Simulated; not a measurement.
# S13SeC, BLYP: a self-consistent calculation at fixed positions

Program: an electronic-structure code (development build), plane waves with its own PAW datasets. The cell is a crystal's, with a point defect. It was generated, and needn't be a real material.

## Input

Lengths are in Å, energies in eV and positions fractional. Keys for the starting density, mixing and convergence are left out.

```yaml
crystal:
  lattice:
    - [5.296213, 3.029537, 3.771975]
    - [-5.185935, 2.891927, 3.729268]
    - [-0.064035, -6.048634, 3.852343]
  atoms:
    - { symbol: S, position: [0.299625, 0.694313, 0.003464] }
    - { symbol: S, position: [0.027731, 0.300561, 0.668489] }
    - { symbol: S, position: [0.700678, 0.021975, 0.312516] }
    - { symbol: S, position: [0.698113, 0.286498, 0.047292] }
    - { symbol: S, position: [0.017573, 0.694317, 0.324426] }
    - { symbol: S, position: [0.298956, 0.013501, 0.667892] }
    - { symbol: S, position: [0.22526, 0.84284, 0.244985] }
    - { symbol: S, position: [0.210659, 0.228276, 0.82603] }
    - { symbol: S, position: [0.833074, 0.238011, 0.240285] }
    - { symbol: Se, position: [0.781461, 0.148791, 0.790666] }
    - { symbol: S, position: [0.187581, 0.762874, 0.754774] }
    - { symbol: S, position: [0.75111, 0.766131, 0.158867] }
    - { symbol: C, position: [0.523614, 0.508016, 0.456161] }
    - { symbol: S, position: [0.360161, 0.373677, 0.367527] }
    - { symbol: S, position: [0.625164, 0.606697, 0.611363] }
kpoints:
  mp_grid: { grid: [3, 3, 3], shift: [0.0, 0.0, 0.0] }
magnetization:
  spin_polarized: false
scf:
  occupations: { method: fermi_dirac }
  lower_state_search: "off"
hamiltonian:
  pseudopotentials: { kind: paw }
  xc: blyp
basis:
  ecutwfc: 420
```

## Result

- Free energy: -17509.0395 eV per cell, -1167.2693 eV per atom (its zero depends on the PAW datasets)
- Energy extrapolated to zero smearing: -17509.0391 eV per cell
- Valence electrons: 98
- k-points at the start of the run: 14
- Spin: not polarised

Electrons near each atom are the smooth valence density's integral over a sphere (radii in Å: S 1.32, Se 1.40, C 1.06). The spheres may overlap, only waves up to 11 Å⁻¹ are summed, and the values aren't ionic charges.

| Atom | Electrons |
|---|---|
| S 1 | 5.56 |
| S 2 | 5.86 |
| S 3 | 5.83 |
| S 4 | 6.14 |
| S 5 | 5.60 |
| S 6 | 5.66 |
| S 7 | 5.71 |
| S 8 | 6.01 |
| S 9 | 6.50 |
| Se 10 | 15.15 |
| S 11 | 5.65 |
| S 12 | 5.27 |
| C 13 | 4.78 |
| S 14 | 5.85 |
| S 15 | 6.10 |

Long-wave Fourier components of the smooth valence density, as its integral over the cell times exp(-iG·r), in electrons:

| h k l | d, Å | Re | Im |
|---|---|---|---|
| 0 0 1 | 7.134 | -0.63 | 5.94 |
| 1 0 0 | 7.116 | 2.80 | 7.98 |
| 0 1 0 | 6.968 | 6.25 | -9.18 |
| 1 0 -1 | 5.270 | 0.47 | 0.37 |
| 1 -1 0 | 5.240 | -12.0 | 8.60 |
| 0 1 -1 | 5.151 | -9.47 | -8.81 |
| 1 0 1 | 4.835 | 5.36 | 7.72 |
| 0 1 1 | 4.834 | 20.1 | 4.88 |
| 1 1 0 | 4.753 | 21.9 | 3.09 |
| 1 -1 -1 | 4.255 | -3.27 | 7.78 |
| 1 -1 1 | 4.192 | -19.0 | -0.11 |
| 1 1 -1 | 4.153 | -3.34 | -2.68 |
| 1 1 1 | 3.784 | 14.8 | 7.56 |
| 0 0 2 | 3.567 | -22.4 | 3.83 |

This state isn't known to be the ground state.
